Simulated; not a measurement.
# Sr2NiMoO6, r2SCAN: a self-consistent calculation at fixed positions

Program: an electronic-structure code (development build), plane waves with its own PAW datasets. The cell is a known structure type with other elements put in, at an estimated volume. It was generated, and needn't be a real material.

## Input

Lengths are in Å, energies in eV and positions fractional. Keys for the starting density, mixing and convergence are left out.

```yaml
crystal:
  lattice:
    - [0.0, 5.62062633, 0.0]
    - [5.62062633, 0.0, 0.0]
    - [2.81031316, 2.81031316, -4.01736264]
  atoms:
    - { symbol: Sr, position: [0.75, 0.25, 0.5] }
    - { symbol: Sr, position: [0.25, 0.75, 0.5] }
    - { symbol: Ni, position: [0.0, 0.0, 0.0] }
    - { symbol: Mo, position: [0.5, 0.5, 0.0] }
    - { symbol: O, position: [0.26114, 0.26114, 0.47772] }
    - { symbol: O, position: [0.73886, 0.73886, 0.52228] }
    - { symbol: O, position: [0.29333, 0.22558, 0.0] }
    - { symbol: O, position: [0.22558, 0.70667, 0.0] }
    - { symbol: O, position: [0.70667, 0.77442, 0.0] }
    - { symbol: O, position: [0.77442, 0.29333, 0.0] }
kpoints:
  mp_grid: { grid: [4, 4, 5], shift: [0.0, 0.0, 0.0] }
magnetization:
  spin_polarized: false
scf:
  occupations: { method: fermi_dirac, width: 0.02 }
  lower_state_search: "off"
hamiltonian:
  pseudopotentials: { kind: paw }
  xc: r2scan
basis:
  ecutwfc: 500
```

## Result

- Free energy: -21342.6943 eV per cell, -2134.2694 eV per atom (its zero depends on the PAW datasets)
- Energy extrapolated to zero smearing: -21342.6914 eV per cell
- Valence electrons: 88
- k-points at the start of the run: 42
- Spin: not polarised

Electrons near each atom are the smooth valence density's integral over a sphere (radii in Å: Sr 1.40, Ni 1.38, Mo 1.40, O 0.95). The spheres may overlap, only waves up to 11 Å⁻¹ are summed, and the values aren't ionic charges.

| Atom | Electrons |
|---|---|
| Sr 1 | 7.99 |
| Sr 2 | 7.99 |
| Ni 3 | 17.55 |
| Mo 4 | 13.66 |
| O 5 | 5.74 |
| O 6 | 5.74 |
| O 7 | 5.73 |
| O 8 | 5.73 |
| O 9 | 5.73 |
| O 10 | 5.73 |

Long-wave Fourier components of the smooth valence density, as its integral over the cell times exp(-iG·r), in electrons:

| h k l | d, Å | Re | Im |
|---|---|---|---|
| 0 1 0 | 4.606 | 3.34 | 0.00 |
| 1 0 0 | 4.606 | 3.34 | 0.00 |
| 0 1 1 | 4.606 | 3.34 | 0.00 |
| 1 0 1 | 4.606 | 3.34 | 0.00 |
| 0 0 1 | 4.017 | 22.7 | 0.00 |
| 1 -1 0 | 3.974 | 21.7 | 0.00 |
| 1 1 1 | 3.974 | 21.7 | 0.00 |
| 1 1 0 | 2.825 | 19.3 | 0.00 |
| 1 -1 1 | 2.825 | 19.3 | 0.00 |
| 1 -1 -1 | 2.825 | 19.3 | 0.00 |
| 1 1 2 | 2.825 | 19.3 | 0.00 |
| 0 2 1 | 2.810 | 21.6 | 0.00 |
| 2 0 1 | 2.810 | 21.6 | 0.00 |
| 0 1 -1 | 2.418 | 6.96 | 0.00 |

This state isn't known to be the ground state.
